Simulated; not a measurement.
# C4Rb4Pd2, PBE with spin-orbit coupling: a self-consistent calculation at fixed positions

Program: an electronic-structure code (development build), plane waves with its own PAW datasets. The cell is strained, with displaced atoms. It was generated, and needn't be a real material.

## Input

Lengths are in Å, energies in eV and positions fractional. Keys for the starting density, mixing and convergence are left out.

```yaml
crystal:
  lattice:
    - [2.580761, 4.702601, 0.040503]
    - [-2.648311, 4.787764, 5.334557]
    - [2.713474, -4.733059, 5.319568]
  atoms:
    - { symbol: C, position: [0.041798, 0.181206, 0.199764] }
    - { symbol: C, position: [0.017141, 0.679359, 0.701965] }
    - { symbol: C, position: [0.999068, 0.315828, 0.313467] }
    - { symbol: C, position: [0.987798, 0.816908, 0.815292] }
    - { symbol: Rb, position: [0.360346, 0.803937, 0.486777] }
    - { symbol: Rb, position: [0.318585, 0.304495, 0.961055] }
    - { symbol: Rb, position: [0.651084, 0.715251, 0.018732] }
    - { symbol: Rb, position: [0.67709, 0.191098, 0.519302] }
    - { symbol: Pd, position: [0.994255, 0.99881, 0.006199] }
    - { symbol: Pd, position: [0.008934, 0.49503, 0.513018] }
kpoints:
  mp_grid: { grid: [4, 3, 3], shift: [0.5, 0.0, 0.0] }
magnetization:
  noncollinear: true
  spin_orbit: true
scf:
  occupations: { method: fermi_dirac }
hamiltonian:
  pseudopotentials: { kind: paw_fr }
  xc: pbe
basis:
  ecutwfc: 420
```

## Result

- Free energy: -28024.2762 eV per cell, -2802.4276 eV per atom (its zero depends on the PAW datasets)
- Energy extrapolated to zero smearing: -28024.2760 eV per cell
- Valence electrons: 88
- k-points at the start of the run: 18
- Spin: spinor wavefunctions, with every site's spin moment under 0.01 μB

Electrons near each atom are the smooth valence density's integral over a sphere (radii in Å: C 1.06, Rb 1.40, Pd 1.40). The spheres may overlap, only waves up to 11 Å⁻¹ are summed, and the values aren't ionic charges.

| Atom | Electrons |
|---|---|
| C 1 | 4.09 |
| C 2 | 4.10 |
| C 3 | 4.09 |
| C 4 | 4.10 |
| Rb 5 | 7.47 |
| Rb 6 | 7.48 |
| Rb 7 | 7.47 |
| Rb 8 | 7.47 |
| Pd 9 | 17.55 |
| Pd 10 | 17.55 |

Long-wave Fourier components of the smooth valence density, as its integral over the cell times exp(-iG·r), in electrons:

| h k l | d, Å | Re | Im |
|---|---|---|---|
| 0 0 1 | 7.019 | -0.06 | 1.93 |
| 0 1 0 | 6.977 | 1.05 | -0.09 |
| 0 1 1 | 5.327 | 16.8 | -0.91 |
| 1 1 0 | 4.817 | -1.98 | -0.07 |
| 1 0 -1 | 4.758 | 0.39 | -0.45 |
| 1 1 -1 | 4.731 | 30.0 | 2.66 |
| 0 1 -1 | 4.640 | 31.9 | 3.66 |
| 1 0 0 | 4.556 | 29.8 | -1.03 |
| 1 2 0 | 3.555 | 36.8 | 0.10 |
| 1 0 -2 | 3.519 | 3.74 | 3.49 |
| 0 0 2 | 3.509 | 36.7 | -1.56 |
| 1 1 1 | 3.490 | 2.70 | -0.35 |
| 0 2 0 | 3.489 | 2.89 | 1.64 |
| 1 -1 -1 | 3.435 | 37.1 | 0.79 |

This state isn't known to be the ground state.
